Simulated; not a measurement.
# Cl4Be2, a composed functional: a self-consistent calculation at fixed positions

Program: an electronic-structure code (development build), plane waves with its own PAW datasets. The cell is strained, with displaced atoms. It was generated, and needn't be a real material.

## Input

Lengths are in Å, energies in eV and positions fractional. Keys for the starting density, mixing and convergence are left out.

```yaml
crystal:
  lattice:
    - [0.004835, -0.046475, 5.260754]
    - [5.228391, -0.005288, 0.004889]
    - [2.606871, 4.953983, -2.671531]
  atoms:
    - { symbol: Cl, position: [0.103893, 0.10854, 0.19378] }
    - { symbol: Cl, position: [0.918041, 0.878313, 0.78411] }
    - { symbol: Cl, position: [0.403733, 0.299771, 0.795383] }
    - { symbol: Cl, position: [0.58223, 0.688724, 0.231912] }
    - { symbol: Be, position: [0.244747, 0.012162, 0.007035] }
    - { symbol: Be, position: [0.74759, 0.030453, 0.987347] }
kpoints:
  mp_grid: { grid: [4, 4, 4], shift: [0.0, 0.5, 0.0] }
magnetization:
  spin_polarized: false
scf:
  occupations: { method: fermi_dirac, width: 0.1006 }
  lower_state_search: "off"
hamiltonian:
  pseudopotentials: { kind: paw }
  xc:
    exchange: { pbe: { weight: 1.0, kappa: 1.175, mu: 0.1625 } }
    correlation: pbesol
basis:
  ecutwfc: 420
```

## Result

- Free energy: -4476.9905 eV per cell, -746.1651 eV per atom (its zero depends on the PAW datasets)
- Energy extrapolated to zero smearing: -4476.9905 eV per cell
- Valence electrons: 32
- k-points at the start of the run: 32
- Spin: not polarised

Electrons near each atom are the smooth valence density's integral over a sphere (radii in Å: Cl 1.28, Be 1.31). The spheres may overlap, only waves up to 11 Å⁻¹ are summed, and the values aren't ionic charges.

| Atom | Electrons |
|---|---|
| Cl 1 | 6.42 |
| Cl 2 | 6.28 |
| Cl 3 | 6.40 |
| Cl 4 | 6.30 |
| Be 5 | 3.16 |
| Be 6 | 2.71 |

Long-wave Fourier components of the smooth valence density, as its integral over the cell times exp(-iG·r), in electrons:

| h k l | d, Å | Re | Im |
|---|---|---|---|
| 0 0 1 | 4.933 | 7.52 | 0.05 |
| 1 0 -1 | 4.676 | 0.91 | -2.16 |
| 0 1 0 | 4.623 | 6.41 | 0.00 |
| 0 1 1 | 4.616 | 6.64 | -1.10 |
| 1 0 0 | 4.608 | -0.16 | -0.97 |
| 1 1 0 | 3.712 | 0.60 | -0.27 |
| 1 -1 -1 | 3.705 | -2.71 | -0.67 |
| 1 1 -1 | 2.986 | 13.4 | 0.30 |
| 1 -1 -2 | 2.978 | -12.7 | 0.34 |
| 1 -1 0 | 2.947 | 12.0 | -0.76 |
| 1 1 1 | 2.946 | -12.6 | -0.27 |
| 1 0 -2 | 2.811 | 1.21 | 1.30 |
| 0 1 -1 | 2.786 | -0.12 | -1.08 |
| 0 1 2 | 2.781 | -1.10 | -1.85 |

This state isn't known to be the ground state.
